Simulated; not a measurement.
# Bi2YIO4, PBE with spin-orbit coupling: a self-consistent calculation at fixed positions

Program: an electronic-structure code (development build), plane waves with its own PAW datasets. The cell matches entry 1526549 of the Crystallography Open Database, at 1.023 times its volume per atom.

## Input

Lengths are in Å, energies in eV and positions fractional. Keys for the starting density, mixing and convergence are left out.

```yaml
crystal:
  lattice:
    - [3.927465, 0.0, 0.0]
    - [0.0, 3.927465, 0.0]
    - [0.0, 0.0, 9.624944]
  atoms:
    - { symbol: Bi, position: [0.5, 0.5, 0.7414] }
    - { symbol: Bi, position: [0.5, 0.5, 0.2586] }
    - { symbol: "Y", position: [0.0, 0.0, 0.0] }
    - { symbol: I, position: [0.0, 0.0, 0.5] }
    - { symbol: O, position: [0.5, 0.0, 0.858] }
    - { symbol: O, position: [0.0, 0.5, 0.858] }
    - { symbol: O, position: [0.5, 0.0, 0.142] }
    - { symbol: O, position: [0.0, 0.5, 0.142] }
kpoints:
  mp_grid: { grid: [5, 5, 2], shift: [0.5, 0.5, 0.5] }
magnetization:
  noncollinear: true
  spin_orbit: true
scf:
  occupations: { method: fermi_dirac }
hamiltonian:
  pseudopotentials: { kind: paw_fr }
  xc: pbe
basis:
  ecutwfc: 420
```

## Result

- Free energy: -38516.5190 eV per cell, -4814.5649 eV per atom (its zero depends on the PAW datasets)
- Energy extrapolated to zero smearing: -38516.5189 eV per cell
- Valence electrons: 82
- k-points at the start of the run: 6
- Spin: spinor wavefunctions, with every site's spin moment under 0.01 μB

Electrons near each atom are the smooth valence density's integral over a sphere (radii in Å: Bi 1.40, Y 1.40, I 1.40, O 0.95). The spheres may overlap, only waves up to 11 Å⁻¹ are summed, and the values aren't ionic charges.

| Atom | Electrons |
|---|---|
| Bi 1 | 12.72 |
| Bi 2 | 12.72 |
| Y 3 | 8.88 |
| I 4 | 15.12 |
| O 5 | 5.67 |
| O 6 | 5.67 |
| O 7 | 5.67 |
| O 8 | 5.67 |

Long-wave Fourier components of the smooth valence density, as the integral over the cell of the density times exp(-iG·r), in electrons:

| h k l | d, Å | Re | Im |
|---|---|---|---|
| 0 0 1 | 9.625 | 7.19 | 0.00 |
| 0 0 2 | 4.812 | -5.41 | 0.00 |
| 0 1 0 | 3.928 | -0.58 | 0.00 |
| 1 0 0 | 3.928 | -0.58 | 0.00 |
| 0 1 1 | 3.636 | -4.22 | 0.00 |
| 0 1 -1 | 3.636 | -4.22 | 0.00 |
| 1 0 1 | 3.636 | -4.22 | 0.00 |
| 1 0 -1 | 3.636 | -4.22 | 0.00 |
| 0 0 3 | 3.208 | -19.1 | 0.00 |
| 0 1 2 | 3.043 | 31.5 | 0.00 |
| 0 1 -2 | 3.043 | 31.5 | 0.00 |
| 1 0 2 | 3.043 | 31.5 | 0.00 |
| 1 0 -2 | 3.043 | 31.5 | 0.00 |
| 1 1 0 | 2.777 | 11.4 | 0.00 |

This state isn't known to be the ground state.
